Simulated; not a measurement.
# RuHf, PBE: a self-consistent calculation at fixed positions

Program: an electronic-structure code (development build), plane waves with its own PAW datasets. The cell is a known structure type with other elements put in, at an estimated volume. It was generated, and needn't be a real material.

## Input

Lengths are in Å, energies in eV and positions fractional. Keys for the starting density, mixing and convergence are left out.

```yaml
crystal:
  lattice:
    - [3.338638, 0.0, 0.0]
    - [0.0, 3.338638, 0.0]
    - [0.0, 0.0, 3.338638]
  atoms:
    - { symbol: Ru, position: [0.0, 0.0, 0.0] }
    - { symbol: Hf, position: [0.5, 0.5, 0.5] }
kpoints:
  mp_grid: { grid: [5, 5, 5], shift: [0.0, 0.0, 0.0] }
magnetization:
  spin_polarized: false
scf:
  occupations: { method: fermi_dirac }
  lower_state_search: "off"
hamiltonian:
  pseudopotentials: { kind: paw }
  xc: pbe
basis:
  ecutwfc: 420
```

## Result

- Free energy: -21601.5102 eV per cell, -10800.7551 eV per atom (its zero depends on the PAW datasets)
- Energy extrapolated to zero smearing: -21601.5014 eV per cell
- Valence electrons: 42
- k-points at the start of the run: 10
- Spin: not polarised

Electrons near each atom are the smooth valence density's integral over a sphere (radii in Å: Ru 1.40, Hf 1.40). The spheres may overlap, only waves up to 11 Å⁻¹ are summed, and the values aren't ionic charges.

| Atom | Electrons |
|---|---|
| Ru 1 | 15.11 |
| Hf 2 | 23.94 |

Long-wave Fourier components of the smooth valence density, as its integral over the cell times exp(-iG·r), in electrons:

| h k l | d, Å | Re | Im |
|---|---|---|---|
| 0 0 1 | 3.339 | -7.94 | 0.00 |
| 0 1 0 | 3.339 | -7.94 | 0.00 |
| 1 0 0 | 3.339 | -7.94 | 0.00 |
| 0 1 1 | 2.361 | 21.7 | 0.00 |
| 0 1 -1 | 2.361 | 21.7 | 0.00 |
| 1 0 1 | 2.361 | 21.7 | 0.00 |
| 1 0 -1 | 2.361 | 21.7 | 0.00 |
| 1 1 0 | 2.361 | 21.7 | 0.00 |
| 1 -1 0 | 2.361 | 21.7 | 0.00 |
| 1 1 1 | 1.928 | -6.28 | 0.00 |
| 1 1 -1 | 1.928 | -6.28 | 0.00 |
| 1 -1 1 | 1.928 | -6.28 | 0.00 |
| 1 -1 -1 | 1.928 | -6.28 | 0.00 |
| 0 0 2 | 1.669 | 13.5 | 0.00 |

This state isn't known to be the ground state.
